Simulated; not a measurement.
# Be2O2, PBEsol: a self-consistent calculation at fixed positions

Program: an electronic-structure code (development build), plane waves with its own PAW datasets. The cell matches entry 9016297 of the Crystallography Open Database, at 0.984 times its volume per atom.

## Input

Lengths are in Å, energies in eV and positions fractional. Keys for the starting density, mixing and convergence are left out.

```yaml
crystal:
  lattice:
    - [2.66898, 0.0, 0.0]
    - [-1.33449, 2.311405, 0.0]
    - [0.0, 0.0, 4.329334]
  atoms:
    - { symbol: Be, position: [0.33333, 0.66667, 0.0] }
    - { symbol: Be, position: [0.66666, 0.33333, 0.5] }
    - { symbol: O, position: [0.33333, 0.66667, 0.3783] }
    - { symbol: O, position: [0.66666, 0.33333, 0.8783] }
kpoints:
  mp_grid: { grid: [8, 8, 4], shift: [0.0, 0.0, 0.5] }
magnetization:
  spin_polarized: false
scf:
  occupations: { method: cold, width: 0.0152 }
  lower_state_search: "off"
hamiltonian:
  pseudopotentials: { kind: paw }
  xc: pbesol
basis:
  ecutwfc: 420
```

## Result

- Free energy: -1308.5117 eV per cell, -327.1279 eV per atom (its zero depends on the PAW datasets)
- Energy extrapolated to zero smearing: -1308.5117 eV per cell
- Valence electrons: 16
- k-points at the start of the run: 20
- Spin: not polarised

Electrons near each atom are the smooth valence density's integral over a sphere (radii in Å: Be 1.31, O 0.95). The spheres may overlap, only waves up to 11 Å⁻¹ are summed, and the values aren't ionic charges.

| Atom | Electrons |
|---|---|
| Be 1 | 4.68 |
| Be 2 | 4.68 |
| O 3 | 5.94 |
| O 4 | 5.94 |

Long-wave Fourier components of the smooth valence density, as its integral over the cell times exp(-iG·r), in electrons:

| h k l | d, Å | Re | Im |
|---|---|---|---|
| 1 0 0 | 2.311 | -3.93 | 0.00 |
| 1 -1 0 | 2.311 | -3.93 | 0.00 |
| 0 1 0 | 2.311 | -3.93 | 0.00 |
| 0 0 2 | 2.165 | 0.64 | 6.85 |
| 1 0 1 | 2.039 | -3.80 | 3.73 |
| 1 0 -1 | 2.039 | 3.80 | 3.73 |
| 1 -1 1 | 2.039 | 3.80 | -3.73 |
| 1 -1 -1 | 2.039 | -3.80 | -3.73 |
| 0 1 1 | 2.039 | 3.80 | -3.73 |
| 0 1 -1 | 2.039 | -3.80 | -3.73 |
| 0 1 2 | 1.580 | -0.08 | -2.02 |
| 0 1 -2 | 1.580 | -0.08 | 2.02 |
| 1 0 2 | 1.580 | -0.08 | -2.02 |
| 1 0 -2 | 1.580 | -0.08 | 2.02 |

This state isn't known to be the ground state.
